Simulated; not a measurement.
# V4, PBE: a self-consistent calculation at fixed positions

Program: an electronic-structure code (development build), plane waves with its own PAW datasets. The cell is strained, with displaced atoms. It was generated, and needn't be a real material.

## Input

Lengths are in Å, energies in eV and positions fractional. Keys for the starting density, mixing and convergence are left out.

```yaml
crystal:
  lattice:
    - [-1.546824, 4.426871, 1.503973]
    - [1.454645, 1.436636, 4.536701]
    - [1.489206, 1.466308, -1.533645]
  atoms:
    - { symbol: V, position: [0.959713, 0.017966, 0.053543] }
    - { symbol: V, position: [0.498637, 0.493974, 0.99423] }
    - { symbol: V, position: [0.524116, 0.978156, 0.465116] }
    - { symbol: V, position: [0.985509, 0.496301, 0.471108] }
kpoints:
  mp_grid: { grid: [4, 4, 7], shift: [0.0, 0.0, 0.5] }
magnetization:
  spin_polarized: false
scf:
  occupations: { method: fermi_dirac }
  lower_state_search: "off"
hamiltonian:
  pseudopotentials: { kind: paw }
  xc: pbe
basis:
  ecutwfc: 420
```

## Result

- Free energy: -11649.4743 eV per cell, -2912.3686 eV per atom (its zero depends on the PAW datasets)
- Energy extrapolated to zero smearing: -11649.3677 eV per cell
- Valence electrons: 52
- k-points at the start of the run: 58
- Spin: not polarised

Electrons near each atom are the smooth valence density's integral over a sphere (radii in Å: V 1.40). The spheres may overlap, only waves up to 11 Å⁻¹ are summed, and the values aren't ionic charges.

| Atom | Electrons |
|---|---|
| V 1 | 12.60 |
| V 2 | 12.55 |
| V 3 | 12.60 |
| V 4 | 12.55 |

Long-wave Fourier components of the smooth valence density, as its integral over the cell times exp(-iG·r), in electrons:

| h k l | d, Å | Re | Im |
|---|---|---|---|
| 1 0 0 | 4.238 | -0.26 | 5.01 |
| 0 1 0 | 4.235 | -0.15 | -0.38 |
| 1 1 0 | 4.207 | -0.05 | 0.90 |
| 0 1 -1 | 2.469 | -0.24 | 1.03 |
| 1 -1 0 | 2.452 | -0.17 | 3.83 |
| 0 0 1 | 2.438 | -0.12 | -4.85 |
| 2 1 0 | 2.435 | -0.47 | -0.28 |
| 1 2 0 | 2.433 | 0.01 | -0.30 |
| 1 0 1 | 2.420 | 0.25 | -2.30 |
| 1 1 -1 | 2.142 | 23.6 | 1.04 |
| 1 -1 1 | 2.125 | 24.1 | 1.30 |
| 2 0 0 | 2.119 | 23.0 | 2.32 |
| 0 2 0 | 2.118 | 23.8 | 1.02 |
| 2 2 0 | 2.103 | 23.6 | 3.40 |

This state isn't known to be the ground state.
